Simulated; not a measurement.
# CuO6TeBa2, r2SCAN: a self-consistent calculation at fixed positions

Program: an electronic-structure code (development build), plane waves with its own PAW datasets. The cell is strained, with displaced atoms. It was generated, and needn't be a real material.

## Input

Lengths are in Å, energies in eV and positions fractional. Keys for the starting density, mixing and convergence are left out.

```yaml
crystal:
  lattice:
    - [0.070228, 5.449513, 0.235574]
    - [5.506565, 0.070228, -0.110035]
    - [2.873454, 2.577772, -4.137401]
  atoms:
    - { symbol: Cu, position: [0.00864, 0.024803, 0.978379] }
    - { symbol: O, position: [0.253251, 0.251244, 0.007382] }
    - { symbol: O, position: [0.204844, 0.753363, 0.03597] }
    - { symbol: O, position: [0.78161, 0.742213, 0.009919] }
    - { symbol: O, position: [0.768631, 0.239734, 0.983333] }
    - { symbol: Te, position: [0.465301, 0.464109, 0.048565] }
    - { symbol: O, position: [0.251766, 0.278437, 0.435683] }
    - { symbol: O, position: [0.687662, 0.703321, 0.604254] }
    - { symbol: Ba, position: [0.7254, 0.251811, 0.497963] }
    - { symbol: Ba, position: [0.231696, 0.728397, 0.532596] }
kpoints:
  mp_grid: { grid: [4, 4, 4], shift: [0.0, 0.0, 0.0] }
magnetization:
  spin_polarized: false
scf:
  occupations: { method: fermi_dirac }
  lower_state_search: "off"
hamiltonian:
  pseudopotentials: { kind: paw }
  xc: r2scan
basis:
  ecutwfc: 500
```

## Result

- Free energy: -28966.8244 eV per cell, -2896.6824 eV per atom (its zero depends on the PAW datasets)
- Energy extrapolated to zero smearing: -28966.7923 eV per cell
- Valence electrons: 91
- k-points at the start of the run: 36
- Spin: not polarised

Electrons near each atom are the smooth valence density's integral over a sphere (radii in Å: Cu 1.40, O 0.95, Te 1.40, Ba 1.40). The spheres may overlap, only waves up to 11 Å⁻¹ are summed, and the values aren't ionic charges.

| Atom | Electrons |
|---|---|
| Cu 1 | 19.86 |
| O 2 | 5.89 |
| O 3 | 5.78 |
| O 4 | 5.70 |
| O 5 | 5.81 |
| Te 6 | 15.89 |
| O 7 | 6.05 |
| O 8 | 5.81 |
| Ba 9 | 7.45 |
| Ba 10 | 7.46 |

Long-wave Fourier components of the smooth valence density, as its integral over the cell times exp(-iG·r), in electrons:

| h k l | d, Å | Re | Im |
|---|---|---|---|
| 1 0 0 | 4.750 | 5.53 | -3.80 |
| 0 1 1 | 4.689 | 3.04 | 0.75 |
| 0 1 0 | 4.512 | 1.49 | -5.26 |
| 1 0 1 | 4.386 | 4.10 | 1.96 |
| 0 0 1 | 4.186 | 28.0 | -0.22 |
| 1 1 1 | 3.921 | 26.9 | 2.47 |
| 1 -1 0 | 3.812 | 26.9 | 0.23 |
| 1 -1 -1 | 2.954 | 22.5 | -0.43 |
| 1 1 0 | 2.910 | 20.3 | 1.82 |
| 1 1 2 | 2.816 | 21.4 | 1.03 |
| 0 2 1 | 2.751 | 19.6 | -0.87 |
| 2 0 1 | 2.716 | 19.5 | 5.95 |
| 1 -1 1 | 2.700 | 19.3 | -1.04 |
| 1 0 -1 | 2.575 | 14.5 | -4.53 |

This state isn't known to be the ground state.
